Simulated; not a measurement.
# Cr4Zr2, r2SCAN: a self-consistent calculation at fixed positions

Program: an electronic-structure code (development build), plane waves with its own PAW datasets. The cell is a known structure type with other elements put in, at an estimated volume. It was generated, and needn't be a real material.

## Input

Lengths are in Å, energies in eV and positions fractional. Keys for the starting density, mixing and convergence are left out.

```yaml
crystal:
  lattice:
    - [0.0, 3.696332, 3.696332]
    - [3.696332, 0.0, 3.696332]
    - [3.696332, 3.696332, 0.0]
  atoms:
    - { symbol: Cr, position: [0.625, 0.625, 0.625], spin: 3.0 }
    - { symbol: Cr, position: [0.125, 0.625, 0.625], spin: 3.0 }
    - { symbol: Cr, position: [0.625, 0.625, 0.125], spin: 3.0 }
    - { symbol: Cr, position: [0.625, 0.125, 0.625], spin: 3.0 }
    - { symbol: Zr, position: [0.0, 0.0, 0.0], spin: 0.0 }
    - { symbol: Zr, position: [0.25, 0.25, 0.25], spin: 0.0 }
kpoints:
  mp_grid: { grid: [4, 4, 4], shift: [0.0, 0.0, 0.0] }
magnetization:
  spin_polarized: true
  magnetic_field: -16.76
scf:
  occupations: { method: fermi_dirac }
hamiltonian:
  pseudopotentials: { kind: paw }
  xc: r2scan
basis:
  ecutwfc: 500
```

## Result

- Free energy: -21920.1257 eV per cell, -3653.3543 eV per atom (its zero depends on the PAW datasets)
- Energy extrapolated to zero smearing: -21920.0385 eV per cell
- Valence electrons: 80
- k-points at the start of the run: 36 (the crystal's symmetry wasn't imposed)
- Spin: collinear
- Total spin moment of the cell: about 0.0 μB

Electrons near each atom are the smooth valence density's integral over a sphere (radii in Å: Cr 1.40, Zr 1.40). The spheres may overlap, only waves up to 11 Å⁻¹ are summed, and the values aren't ionic charges. The spin moments are the program's own, from other spheres that don't overlap.

| Atom | Electrons | Spin moment, μB |
|---|---|---|
| Cr 1 | 13.45 | -2.68 |
| Cr 2 | 13.45 | 2.67 |
| Cr 3 | 13.45 | -2.68 |
| Cr 4 | 13.45 | 2.67 |
| Zr 5 | 10.00 | 0.00 |
| Zr 6 | 10.00 | 0.00 |

Long-wave Fourier components of the smooth valence density, as its integral over the cell times exp(-iG·r), in electrons:

| h k l | d, Å | Re | Im |
|---|---|---|---|
| 0 0 1 | 4.268 | -7.81 | 7.81 |
| 0 1 0 | 4.268 | -7.81 | 7.81 |
| 1 0 0 | 4.268 | -7.81 | 7.81 |
| 1 1 1 | 4.268 | -7.81 | -7.81 |
| 0 1 -1 | 2.614 | 9.82 | 0.00 |
| 1 0 -1 | 2.614 | 9.82 | 0.00 |
| 1 1 2 | 2.614 | 9.83 | 0.00 |
| 1 2 1 | 2.614 | 9.82 | 0.00 |
| 1 -1 0 | 2.614 | 9.83 | 0.00 |
| 2 1 1 | 2.614 | 9.82 | 0.00 |
| 0 1 2 | 2.229 | 14.2 | 14.2 |
| 0 2 1 | 2.229 | 14.2 | 14.2 |
| 1 0 2 | 2.229 | 14.2 | 14.2 |
| 1 1 -1 | 2.229 | 14.2 | -14.2 |

This state isn't known to be the ground state.
